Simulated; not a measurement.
# Al8Bi2Ni2, r2SCAN: a self-consistent calculation at fixed positions

Program: an electronic-structure code (development build), plane waves with its own PAW datasets. The cell is a known structure type with other elements put in, at an estimated volume. It was generated, and needn't be a real material.

## Input

Lengths are in Å, energies in eV and positions fractional. Keys for the starting density, mixing and convergence are left out.

```yaml
crystal:
  lattice:
    - [4.196262, 0.0, 0.0]
    - [2.098131, -8.031354, 0.0]
    - [0.0, 0.0, -6.729014]
  atoms:
    - { symbol: Al, position: [0.314, 0.372, 0.946] }
    - { symbol: Al, position: [0.686, 0.628, 0.446] }
    - { symbol: Al, position: [0.686, 0.628, 0.054] }
    - { symbol: Al, position: [0.314, 0.372, 0.554] }
    - { symbol: Bi, position: [0.121, 0.758, 0.75] }
    - { symbol: Bi, position: [0.879, 0.242, 0.25] }
    - { symbol: Al, position: [0.5, 0.0, 0.0] }
    - { symbol: Al, position: [0.5, 0.0, 0.5] }
    - { symbol: Al, position: [0.943, 0.114, 0.75] }
    - { symbol: Al, position: [0.057, 0.886, 0.25] }
    - { symbol: Ni, position: [0.772, 0.456, 0.75] }
    - { symbol: Ni, position: [0.228, 0.544, 0.25] }
kpoints:
  mp_grid: { grid: [5, 3, 3], shift: [0.5, 0.5, 0.5] }
magnetization:
  spin_polarized: false
scf:
  occupations: { method: cold, width: 0.1541 }
  lower_state_search: "off"
hamiltonian:
  pseudopotentials: { kind: paw }
  xc: r2scan
basis:
  ecutwfc: 500
```

## Result

- Free energy: -40834.8654 eV per cell, -3402.9054 eV per atom (its zero depends on the PAW datasets)
- Energy extrapolated to zero smearing: -40834.8593 eV per cell
- Valence electrons: 90
- k-points at the start of the run: 16
- Spin: not polarised

Electrons near each atom are the smooth valence density's integral over a sphere (radii in Å: Al 1.40, Bi 1.40, Ni 1.38). The spheres may overlap, only waves up to 11 Å⁻¹ are summed, and the values aren't ionic charges.

| Atom | Electrons |
|---|---|
| Al 1 | 2.10 |
| Al 2 | 2.10 |
| Al 3 | 2.10 |
| Al 4 | 2.10 |
| Bi 5 | 12.79 |
| Bi 6 | 12.79 |
| Al 7 | 1.91 |
| Al 8 | 1.91 |
| Al 9 | 1.93 |
| Al 10 | 1.93 |
| Ni 11 | 17.76 |
| Ni 12 | 17.76 |

Long-wave Fourier components of the smooth valence density, as its integral over the cell times exp(-iG·r), in electrons:

| h k l | d, Å | Re | Im |
|---|---|---|---|
| 0 1 0 | 8.031 | -30.1 | 0.00 |
| 0 1 1 | 5.158 | -10.5 | 0.00 |
| 0 1 -1 | 5.158 | 10.5 | 0.00 |
| 1 0 0 | 4.060 | 17.0 | 0.00 |
| 1 1 0 | 4.060 | 17.1 | 0.00 |
| 0 2 0 | 4.016 | 8.46 | 0.00 |
| 1 0 1 | 3.476 | -15.9 | 0.00 |
| 1 0 -1 | 3.476 | 15.9 | 0.00 |
| 1 1 1 | 3.476 | 15.9 | 0.00 |
| 1 1 -1 | 3.476 | -15.9 | 0.00 |
| 0 2 1 | 3.448 | -16.6 | 0.00 |
| 0 2 -1 | 3.448 | 16.6 | 0.00 |
| 0 0 2 | 3.365 | -44.2 | 0.00 |
| 1 2 0 | 3.303 | -20.9 | 0.00 |

This state isn't known to be the ground state.
